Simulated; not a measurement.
# SnAg, ωPBEh: a self-consistent calculation at fixed positions

Program: an electronic-structure code (development build), plane waves with its own PAW datasets. The cell is a known structure type with other elements put in, at an estimated volume. It was generated, and needn't be a real material.

## Input

Lengths are in Å, energies in eV and positions fractional. Keys for the starting density, mixing and convergence are left out.

```yaml
crystal:
  lattice:
    - [0.0, 2.853563, 2.853563]
    - [2.853563, 0.0, 2.853563]
    - [2.853563, 2.853563, 0.0]
  atoms:
    - { symbol: Sn, position: [0.0, 0.0, 0.0] }
    - { symbol: Ag, position: [0.5, 0.5, 0.5] }
kpoints:
  mp_grid: { grid: [3, 3, 3], shift: [0, 0, 0] }
magnetization:
  spin_polarized: false
scf:
  occupations: { method: fermi_dirac }
hamiltonian:
  pseudopotentials: { kind: paw }
  xc: wpbeh
basis:
  ecutwfc: 420
```

## Result

The hybrid ran on the mesh above. Its free energy and density were then corrected to a 6×6×6 mesh, by adding the change that a PBE run showed between the two meshes.

- Free energy: -13616.1123 eV per cell, -6808.0562 eV per atom (its zero depends on the PAW datasets)
- Valence electrons: 33
- k-points at the start of the run: 4
- Spin: not polarised

Electrons near each atom are the smooth valence density's integral over a sphere (radii in Å: Sn 1.40, Ag 1.40). The spheres may overlap, only waves up to 11 Å⁻¹ are summed, and the values aren't ionic charges.

| Atom | Electrons |
|---|---|
| Sn 1 | 12.17 |
| Ag 2 | 18.15 |

Long-wave Fourier components of the smooth valence density, as its integral over the cell times exp(-iG·r), in electrons:

| h k l | d, Å | Re | Im |
|---|---|---|---|
| 0 0 1 | 3.295 | -4.71 | 0.00 |
| 0 1 0 | 3.295 | -4.71 | 0.00 |
| 1 0 0 | 3.295 | -4.71 | 0.00 |
| 1 1 1 | 3.295 | -4.71 | 0.00 |
| 0 1 1 | 2.854 | 19.9 | 0.00 |
| 1 0 1 | 2.854 | 19.9 | 0.00 |
| 1 1 0 | 2.854 | 19.9 | 0.00 |
| 0 1 -1 | 2.018 | 13.8 | 0.00 |
| 1 0 -1 | 2.018 | 13.8 | 0.00 |
| 1 1 2 | 2.018 | 13.8 | 0.00 |
| 1 2 1 | 2.018 | 13.8 | 0.00 |
| 1 -1 0 | 2.018 | 13.8 | 0.00 |
| 2 1 1 | 2.018 | 13.8 | 0.00 |
| 1 1 -1 | 1.721 | -2.42 | 0.00 |

This state isn't known to be the ground state.
